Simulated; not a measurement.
# Co2TbGa2, PBE +U: a self-consistent calculation at fixed positions

Program: an electronic-structure code (development build), plane waves with its own PAW datasets. The cell is a known structure type with other elements put in, at an estimated volume. It was generated, and needn't be a real material.

## Input

Lengths are in Å, energies in eV and positions fractional. Keys for the starting density, mixing and convergence are left out.

```yaml
crystal:
  lattice:
    - [0.0, 3.98650078, 0.0]
    - [3.98650078, 0.0, 0.0]
    - [1.99324988, 1.99324988, -5.27816202]
  atoms:
    - { symbol: Co, position: [0.75, 0.25, 0.5], spin: 3.0 }
    - { symbol: Co, position: [0.25, 0.75, 0.5], spin: -3.0 }
    - { symbol: Tb, position: [0.0, 0.0, 0.0], spin: 6.0 }
    - { symbol: Ga, position: [0.375, 0.375, 0.25], spin: 0.0 }
    - { symbol: Ga, position: [0.625, 0.625, 0.75], spin: 0.0 }
kpoints:
  mp_grid: { grid: [5, 5, 4], shift: [0.5, 0.5, 0.0] }
magnetization:
  spin_polarized: true
scf:
  occupations: { method: fermi_dirac }
hamiltonian:
  pseudopotentials: { kind: paw }
  xc: pbe
  hubbard:
    projectors: all-electron-ortho-atomic
    sites:
      - { species: Co, l: d, u_eff: 3.88 }
      - { species: Tb, l: f, u_eff: 6.04 }
basis:
  ecutwfc: 420
```

## Result

- Free energy: -27759.0335 eV per cell, -5551.8067 eV per atom (its zero depends on the PAW datasets)
- Energy extrapolated to zero smearing: -27758.9825 eV per cell
- Valence electrons: 79
- k-points at the start of the run: 51 (the crystal's symmetry wasn't imposed)
- Spin: collinear
- Total spin moment of the cell: about 6.3 μB

Electrons near each atom are the smooth valence density's integral over a sphere (radii in Å: Co 1.39, Tb 1.40, Ga 1.40). The spheres may overlap, only waves up to 11 Å⁻¹ are summed, and the values aren't ionic charges. The spin moments are the program's own, from other spheres that don't overlap.

| Atom | Electrons | Spin moment, μB |
|---|---|---|
| Co 1 | 16.63 | 1.77 |
| Co 2 | 16.63 | -1.77 |
| Tb 3 | 16.65 | 6.12 |
| Ga 4 | 12.42 | 0.00 |
| Ga 5 | 12.42 | 0.00 |

Long-wave Fourier components of the smooth valence density, as its integral over the cell times exp(-iG·r), in electrons:

| h k l | d, Å | Re | Im |
|---|---|---|---|
| 0 0 1 | 5.278 | -14.9 | 0.00 |
| 0 1 0 | 3.729 | -1.03 | 0.00 |
| 1 0 0 | 3.729 | -1.03 | 0.00 |
| 0 1 1 | 3.729 | -1.02 | 0.00 |
| 1 0 1 | 3.729 | -1.02 | 0.00 |
| 1 -1 0 | 2.819 | 4.08 | 0.00 |
| 1 1 1 | 2.819 | 4.07 | 0.00 |
| 0 0 2 | 2.639 | 16.7 | 0.00 |
| 0 1 -1 | 2.638 | 22.2 | 0.00 |
| 1 0 -1 | 2.638 | 22.1 | 0.00 |
| 0 1 2 | 2.638 | 22.2 | 0.00 |
| 1 0 2 | 2.638 | 22.2 | 0.00 |
| 1 1 0 | 2.486 | 32.2 | 0.00 |
| 1 -1 1 | 2.486 | 32.2 | 0.00 |

This state isn't known to be the ground state. An open f shell has many self-consistent states, and a run often ends in a higher one.
